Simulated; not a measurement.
# Ag2S4Fe2, a composed functional: a self-consistent calculation at fixed positions

Program: an electronic-structure code (development build), plane waves with its own PAW datasets. The cell is strained, with displaced atoms. It was generated, and needn't be a real material.

## Input

Lengths are in Å, energies in eV and positions fractional. Keys for the starting density, mixing and convergence are left out.

```yaml
crystal:
  lattice:
    - [-0.013598, 5.46042, 0.005434]
    - [5.510427, -0.013598, 0.030491]
    - [2.720671, 2.718468, -4.993308]
  atoms:
    - { symbol: Ag, position: [0.021025, 0.988066, 0.987553] }
    - { symbol: Ag, position: [0.724147, 0.23022, 0.526245] }
    - { symbol: S, position: [0.375592, 0.439075, 0.726798] }
    - { symbol: S, position: [0.578488, 0.132177, 0.254107] }
    - { symbol: S, position: [0.844845, 0.817216, 0.752246] }
    - { symbol: S, position: [0.191018, 0.64678, 0.231571] }
    - { symbol: Fe, position: [0.46062, 0.49809, 0.990287] }
    - { symbol: Fe, position: [0.252982, 0.740578, 0.496933] }
kpoints:
  mp_grid: { grid: [4, 4, 4], shift: [0.5, 0.0, 0.0] }
magnetization:
  spin_polarized: false
scf:
  occupations: { method: methfessel_paxton, width: 0.0203 }
  lower_state_search: "off"
hamiltonian:
  pseudopotentials: { kind: paw }
  xc: { exchange: slater, correlation: pbe }
basis:
  ecutwfc: 420
```

## Result

- Free energy: -27006.4468 eV per cell, -3375.8058 eV per atom (its zero depends on the PAW datasets)
- Energy extrapolated to zero smearing: -27006.4468 eV per cell
- Valence electrons: 94
- k-points at the start of the run: 32
- Spin: not polarised

Electrons near each atom are the smooth valence density's integral over a sphere (radii in Å: Ag 1.40, S 1.32, Fe 1.40). The spheres may overlap, only waves up to 11 Å⁻¹ are summed, and the values aren't ionic charges.

| Atom | Electrons |
|---|---|
| Ag 1 | 18.08 |
| Ag 2 | 18.15 |
| S 3 | 5.72 |
| S 4 | 5.31 |
| S 5 | 5.39 |
| S 6 | 5.58 |
| Fe 7 | 16.36 |
| Fe 8 | 16.33 |

Long-wave Fourier components of the smooth valence density, as its integral over the cell times exp(-iG·r), in electrons:

| h k l | d, Å | Re | Im |
|---|---|---|---|
| 0 0 1 | 5.011 | -0.03 | 4.47 |
| 0 1 0 | 4.851 | 1.33 | 1.60 |
| 0 1 1 | 4.806 | 1.81 | 1.84 |
| 1 0 0 | 4.799 | -3.31 | -4.98 |
| 1 0 1 | 4.791 | 0.96 | -5.53 |
| 1 -1 0 | 3.888 | -0.61 | 1.05 |
| 1 1 1 | 3.869 | -0.31 | 0.16 |
| 1 -1 1 | 3.081 | 46.7 | 9.36 |
| 1 1 0 | 3.076 | 48.1 | 15.8 |
| 1 -1 -1 | 3.062 | 47.6 | -10.1 |
| 1 1 2 | 3.049 | 48.1 | -3.88 |
| 0 1 -1 | 2.871 | -0.69 | 2.90 |
| 1 0 -1 | 2.852 | 7.06 | -5.84 |
| 1 0 2 | 2.847 | 4.46 | -1.98 |

This state isn't known to be the ground state.
